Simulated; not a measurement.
# O6Cu3LuBa2, PBE: a self-consistent calculation at fixed positions

Program: an electronic-structure code (development build), plane waves with its own PAW datasets. The cell is strained, with displaced atoms. It was generated, and needn't be a real material.

## Input

Lengths are in Å, energies in eV and positions fractional. Keys for the starting density, mixing and convergence are left out.

```yaml
crystal:
  lattice:
    - [3.907059, -0.006483, -7.3e-05]
    - [-0.006483, 3.91354, 0.055481]
    - [-0.000226, 0.171086, 12.275059]
  atoms:
    - { symbol: O, position: [0.996231, 0.96478, 0.147734] }
    - { symbol: O, position: [0.001359, 0.018661, 0.833009] }
    - { symbol: Cu, position: [0.004894, 0.02215, 0.380242] }
    - { symbol: Cu, position: [0.022945, 0.051548, 0.63616] }
    - { symbol: Lu, position: [0.512938, 0.452177, 0.501644] }
    - { symbol: Ba, position: [0.470834, 0.428504, 0.198877] }
    - { symbol: Ba, position: [0.476531, 0.500282, 0.804957] }
    - { symbol: Cu, position: [0.015494, 0.990858, 0.003611] }
    - { symbol: O, position: [0.026159, 0.474082, 0.386923] }
    - { symbol: O, position: [0.491015, 0.94136, 0.379764] }
    - { symbol: O, position: [0.000468, 0.506409, 0.627129] }
    - { symbol: O, position: [0.479245, 0.974173, 0.619405] }
kpoints:
  mp_grid: { grid: [5, 5, 2], shift: [0.5, 0.5, 0.5] }
magnetization:
  spin_polarized: false
scf:
  occupations: { method: fermi_dirac }
  lower_state_search: "off"
hamiltonian:
  pseudopotentials: { kind: paw }
  xc: pbe
basis:
  ecutwfc: 420
```

## Result

- Free energy: -49917.6595 eV per cell, -4159.8050 eV per atom (its zero depends on the PAW datasets)
- Energy extrapolated to zero smearing: -49917.6025 eV per cell
- Valence electrons: 138
- k-points at the start of the run: 25
- Spin: not polarised

Electrons near each atom are the smooth valence density's integral over a sphere (radii in Å: O 0.95, Cu 1.40, Lu 1.40, Ba 1.40). The spheres may overlap, only waves up to 11 Å⁻¹ are summed, and the values aren't ionic charges.

| Atom | Electrons |
|---|---|
| O 1 | 5.63 |
| O 2 | 5.55 |
| Cu 3 | 19.26 |
| Cu 4 | 19.34 |
| Lu 5 | 22.83 |
| Ba 6 | 7.38 |
| Ba 7 | 7.40 |
| Cu 8 | 18.81 |
| O 9 | 5.70 |
| O 10 | 5.64 |
| O 11 | 5.68 |
| O 12 | 5.66 |

Long-wave Fourier components of the smooth valence density, as its integral over the cell times exp(-iG·r), in electrons:

| h k l | d, Å | Re | Im |
|---|---|---|---|
| 0 0 1 | 12.271 | -36.1 | 1.86 |
| 0 0 2 | 6.136 | 23.8 | -1.41 |
| 0 0 3 | 4.090 | 14.0 | -6.59 |
| 0 1 0 | 3.912 | 28.5 | -11.8 |
| 1 0 0 | 3.907 | 28.6 | -6.17 |
| 0 1 1 | 3.758 | 17.5 | 9.58 |
| 1 0 1 | 3.723 | 16.7 | 0.80 |
| 1 0 -1 | 3.723 | 14.7 | -1.60 |
| 0 1 -1 | 3.698 | 13.8 | 9.88 |
| 0 1 2 | 3.342 | -3.05 | -3.05 |
| 1 0 2 | 3.296 | -2.79 | 0.31 |
| 1 0 -2 | 3.296 | -0.34 | 1.93 |
| 0 1 -2 | 3.258 | 1.39 | -2.10 |
| 0 0 4 | 3.068 | -18.9 | 3.72 |

This state isn't known to be the ground state.
